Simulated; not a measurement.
# BaP2Zn2, PBE: a self-consistent calculation at fixed positions

Program: an electronic-structure code (development build), plane waves with its own PAW datasets. The cell is strained, with displaced atoms. It was generated, and needn't be a real material.

## Input

Lengths are in Å, energies in eV and positions fractional. Keys for the starting density, mixing and convergence are left out.

```yaml
crystal:
  lattice:
    - [-0.019085, 4.048047, -0.0316]
    - [4.090216, -0.019085, 0.006539]
    - [2.024804, 2.066485, -6.595011]
  atoms:
    - { symbol: Ba, position: [0.98798, 0.005641, 0.024216] }
    - { symbol: P, position: [0.357337, 0.38235, 0.26724] }
    - { symbol: P, position: [0.604785, 0.641475, 0.702567] }
    - { symbol: Zn, position: [0.793798, 0.273196, 0.47908] }
    - { symbol: Zn, position: [0.196368, 0.76162, 0.525072] }
kpoints:
  mp_grid: { grid: [5, 5, 3], shift: [0.5, 0.5, 0.0] }
magnetization:
  spin_polarized: false
scf:
  occupations: { method: gaussian, width: 0.0506 }
  lower_state_search: "off"
hamiltonian:
  pseudopotentials: { kind: paw }
  xc: pbe
basis:
  ecutwfc: 420
```

## Result

- Free energy: -14102.0976 eV per cell, -2820.4195 eV per atom (its zero depends on the PAW datasets)
- Energy extrapolated to zero smearing: -14102.0976 eV per cell
- Valence electrons: 44
- k-points at the start of the run: 38
- Spin: not polarised

Electrons near each atom are the smooth valence density's integral over a sphere (radii in Å: Ba 1.40, P 1.39, Zn 1.40). The spheres may overlap, only waves up to 11 Å⁻¹ are summed, and the values aren't ionic charges.

| Atom | Electrons |
|---|---|
| Ba 1 | 7.36 |
| P 2 | 4.56 |
| P 3 | 4.60 |
| Zn 4 | 11.42 |
| Zn 5 | 11.43 |

Long-wave Fourier components of the smooth valence density, as its integral over the cell times exp(-iG·r), in electrons:

| h k l | d, Å | Re | Im |
|---|---|---|---|
| 0 0 1 | 6.582 | -15.8 | -1.07 |
| 0 1 0 | 3.909 | 0.40 | 0.18 |
| 0 1 1 | 3.902 | -0.40 | -0.76 |
| 1 0 1 | 3.886 | -1.15 | -1.12 |
| 1 0 0 | 3.852 | 6.60 | 0.05 |
| 0 0 2 | 3.291 | 16.7 | -2.43 |
| 1 0 2 | 2.999 | 6.81 | 0.26 |
| 0 1 -1 | 2.997 | 9.43 | -0.42 |
| 0 1 2 | 2.987 | 10.6 | -1.31 |
| 1 0 -1 | 2.952 | -1.15 | 0.49 |
| 1 -1 0 | 2.890 | -9.27 | -1.21 |
| 1 1 1 | 2.864 | -9.73 | 1.60 |
| 1 -1 1 | 2.660 | 17.6 | 1.71 |
| 1 1 2 | 2.635 | 17.1 | -2.52 |

This state isn't known to be the ground state.
